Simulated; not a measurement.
# Mg4Li4C4, a composed functional: a self-consistent calculation at fixed positions

Program: an electronic-structure code (development build), plane waves with its own PAW datasets. The cell is a known structure type with other elements put in, then strained and with its atoms displaced. It was generated, and needn't be a real material.

## Input

Lengths are in Å, energies in eV and positions fractional. Keys for the starting density, mixing and convergence are left out.

```yaml
crystal:
  lattice:
    - [7.173257, 0.092132, 0.064303]
    - [0.045134, 3.445368, 0.081425]
    - [0.045041, 0.116423, 4.997477]
  atoms:
    - { symbol: Mg, position: [0.173077, 0.249042, 0.97298] }
    - { symbol: Mg, position: [0.40837, 0.734121, 0.510032] }
    - { symbol: Mg, position: [0.62857, 0.210124, 0.521283] }
    - { symbol: Mg, position: [0.883789, 0.790269, 0.965205] }
    - { symbol: Li, position: [0.093536, 0.28854, 0.515904] }
    - { symbol: Li, position: [0.374332, 0.761501, 0.022792] }
    - { symbol: Li, position: [0.59131, 0.261541, 0.97658] }
    - { symbol: Li, position: [0.878442, 0.748485, 0.471933] }
    - { symbol: C, position: [0.411338, 0.191335, 0.33084] }
    - { symbol: C, position: [0.149328, 0.728028, 0.740916] }
    - { symbol: C, position: [0.849905, 0.262187, 0.253356] }
    - { symbol: C, position: [0.61032, 0.767244, 0.75617] }
kpoints:
  mp_grid: { grid: [3, 5, 4], shift: [0.0, 0.5, 0.5] }
magnetization:
  spin_polarized: false
scf:
  occupations: { method: fermi_dirac }
  lower_state_search: "off"
hamiltonian:
  pseudopotentials: { kind: paw }
  xc: { exchange: { slater: 0.8, pbe: 0.2 }, correlation: lyp }
basis:
  ecutwfc: 420
```

## Result

- Free energy: -9341.3499 eV per cell, -778.4458 eV per atom (its zero depends on the PAW datasets)
- Energy extrapolated to zero smearing: -9341.2321 eV per cell
- Valence electrons: 68
- k-points at the start of the run: 30
- Spin: not polarised

Electrons near each atom are the smooth valence density's integral over a sphere (radii in Å: Mg 1.40, Li 1.40, C 1.06). The spheres may overlap, only waves up to 11 Å⁻¹ are summed, and the values aren't ionic charges.

| Atom | Electrons |
|---|---|
| Mg 1 | 9.58 |
| Mg 2 | 10.50 |
| Mg 3 | 10.45 |
| Mg 4 | 9.48 |
| Li 5 | 3.45 |
| Li 6 | 3.55 |
| Li 7 | 3.62 |
| Li 8 | 3.55 |
| C 9 | 3.80 |
| C 10 | 3.71 |
| C 11 | 3.56 |
| C 12 | 3.80 |

Long-wave Fourier components of the smooth valence density, as its integral over the cell times exp(-iG·r), in electrons:

| h k l | d, Å | Re | Im |
|---|---|---|---|
| 1 0 0 | 7.171 | -4.63 | -0.01 |
| 0 0 1 | 4.993 | -2.12 | 5.32 |
| 1 0 1 | 4.131 | 17.3 | -2.27 |
| 1 0 -1 | 4.065 | 14.8 | -3.40 |
| 2 0 0 | 3.585 | 1.13 | 0.66 |
| 0 1 0 | 3.442 | 3.30 | 0.30 |
| 1 1 0 | 3.134 | -1.85 | 3.65 |
| 1 -1 0 | 3.073 | -0.17 | 1.91 |
| 2 0 1 | 2.936 | 3.60 | -0.04 |
| 0 1 1 | 2.897 | -6.86 | 0.40 |
| 2 0 -1 | 2.889 | -16.0 | 1.29 |
| 0 1 -1 | 2.774 | 8.02 | 0.71 |
| 1 1 1 | 2.716 | -12.8 | 0.59 |
| 1 -1 -1 | 2.658 | 17.5 | -4.85 |

This state isn't known to be the ground state.
